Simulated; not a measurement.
# Ni2Cl4, PBE: a self-consistent calculation at fixed positions

Program: an electronic-structure code (development build), plane waves with its own PAW datasets. The cell is a known structure type with other elements put in, at an estimated volume. It was generated, and needn't be a real material.

## Input

Lengths are in Å, energies in eV and positions fractional. Keys for the starting density, mixing and convergence are left out.

```yaml
crystal:
  lattice:
    - [5.65630339, 0.0, 0.0]
    - [0.0, 5.65630339, 0.0]
    - [0.0, 0.0, 3.71818052]
  atoms:
    - { symbol: Ni, position: [0.0, 0.0, 0.0], spin: 2.0 }
    - { symbol: Ni, position: [0.5, 0.5, 0.5], spin: 2.0 }
    - { symbol: Cl, position: [0.304, 0.304, 0.0] }
    - { symbol: Cl, position: [0.696, 0.696, 0.0] }
    - { symbol: Cl, position: [0.804, 0.196, 0.5] }
    - { symbol: Cl, position: [0.196, 0.804, 0.5] }
kpoints:
  mp_grid: { grid: [3, 3, 5], shift: [0.5, 0.5, 0.0] }
magnetization:
  spin_polarized: true
scf:
  occupations: { method: gaussian, width: 0.0125 }
hamiltonian:
  pseudopotentials: { kind: paw }
  xc: pbe
basis:
  ecutwfc: 420
```

## Result

- Free energy: -16000.7706 eV per cell, -2666.7951 eV per atom (its zero depends on the PAW datasets)
- Energy extrapolated to zero smearing: -16000.7706 eV per cell
- Valence electrons: 64
- k-points at the start of the run: 23 (the crystal's symmetry wasn't imposed)
- Spin: collinear
- Total spin moment of the cell: about 0.0 μB

Electrons near each atom are the smooth valence density's integral over a sphere (radii in Å: Ni 1.38, Cl 1.28). The spheres may overlap, only waves up to 11 Å⁻¹ are summed, and the values aren't ionic charges. The spin moments are the program's own, from other spheres that don't overlap.

| Atom | Electrons | Spin moment, μB |
|---|---|---|
| Ni 1 | 17.21 | -1.38 |
| Ni 2 | 17.21 | 1.38 |
| Cl 3 | 6.23 | 0.06 |
| Cl 4 | 6.23 | 0.06 |
| Cl 5 | 6.23 | -0.06 |
| Cl 6 | 6.23 | -0.06 |

Long-wave Fourier components of the smooth valence density, as its integral over the cell times exp(-iG·r), in electrons:

| h k l | d, Å | Re | Im |
|---|---|---|---|
| 1 1 0 | 4.000 | 31.9 | 0.00 |
| 1 -1 0 | 4.000 | 31.9 | 0.00 |
| 0 1 1 | 3.107 | 22.5 | 0.00 |
| 0 1 -1 | 3.107 | 22.5 | 0.00 |
| 1 0 1 | 3.107 | 22.5 | 0.00 |
| 1 0 -1 | 3.107 | 22.5 | 0.00 |
| 0 2 0 | 2.828 | 16.4 | 0.00 |
| 2 0 0 | 2.828 | 16.4 | 0.00 |
| 1 1 1 | 2.723 | -10.7 | 0.00 |
| 1 1 -1 | 2.723 | -10.7 | 0.00 |
| 1 -1 1 | 2.723 | 10.7 | 0.00 |
| 1 -1 -1 | 2.723 | 10.7 | 0.00 |
| 1 2 0 | 2.530 | 6.22 | 0.00 |
| 1 -2 0 | 2.530 | -6.22 | 0.00 |

This state isn't known to be the ground state.
